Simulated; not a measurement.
# SnHfPdLi2S, a composed functional: a self-consistent calculation at fixed positions

Program: an electronic-structure code (development build), plane waves with its own PAW datasets. The cell is a stack of two films. It was generated, and needn't be a real material.

## Input

Lengths are in Å, energies in eV and positions fractional. Keys for the starting density, mixing and convergence are left out.

```yaml
crystal:
  lattice:
    - [4.16813, -0.075279, -0.012311]
    - [-2.149258, 3.624753, 0.026929]
    - [-0.021276, 0.041454, 7.359673]
  atoms:
    - { symbol: Sn, position: [0.89705, 0.682089, 0.413746] }
    - { symbol: Hf, position: [0.571514, 0.019804, 0.131566] }
    - { symbol: Pd, position: [0.219171, 0.340999, 0.270879] }
    - { symbol: Li, position: [0.277424, 0.509176, 0.864338] }
    - { symbol: Li, position: [0.617375, 0.172312, 0.647601] }
    - { symbol: S, position: [0.938297, 0.845851, 0.753922] }
kpoints:
  mp_grid: { grid: [5, 5, 3], shift: [0.5, 0.0, 0.0] }
magnetization:
  spin_polarized: false
scf:
  occupations: { method: fermi_dirac, width: 0.041 }
  lower_state_search: "off"
hamiltonian:
  pseudopotentials: { kind: paw }
  xc: { exchange: rpw86, correlation: lyp }
basis:
  ecutwfc: 420
```

## Result

- Free energy: -30197.4843 eV per cell, -5032.9141 eV per atom (its zero depends on the PAW datasets)
- Energy extrapolated to zero smearing: -30197.4785 eV per cell
- Valence electrons: 70
- k-points at the start of the run: 38
- Spin: not polarised

Electrons near each atom are the smooth valence density's integral over a sphere (radii in Å: Sn 1.40, Hf 1.40, Pd 1.40, Li 1.40, S 1.32). The spheres may overlap, only waves up to 11 Å⁻¹ are summed, and the values aren't ionic charges.

| Atom | Electrons |
|---|---|
| Sn 1 | 12.54 |
| Hf 2 | 24.03 |
| Pd 3 | 17.75 |
| Li 4 | 2.84 |
| Li 5 | 2.86 |
| S 6 | 5.40 |

Long-wave Fourier components of the smooth valence density, as its integral over the cell times exp(-iG·r), in electrons:

| h k l | d, Å | Re | Im |
|---|---|---|---|
| 0 0 1 | 7.359 | 3.54 | -31.3 |
| 0 0 2 | 3.680 | -14.5 | -7.32 |
| 1 -1 0 | 3.660 | -5.36 | 5.65 |
| 0 1 0 | 3.585 | 8.85 | -3.84 |
| 1 0 0 | 3.547 | -5.94 | 1.61 |
| 1 -1 -1 | 3.291 | -22.5 | 7.66 |
| 1 -1 1 | 3.263 | -3.90 | 16.0 |
| 0 1 1 | 3.237 | 5.21 | -9.60 |
| 0 1 -1 | 3.209 | 23.3 | -1.87 |
| 1 0 1 | 3.196 | -20.7 | 7.82 |
| 1 0 -1 | 3.194 | -12.2 | -7.17 |
| 1 -1 -2 | 2.609 | -13.7 | -29.4 |
| 0 1 2 | 2.582 | -5.79 | -11.7 |
| 1 -1 2 | 2.581 | 0.80 | 10.4 |

This state isn't known to be the ground state.
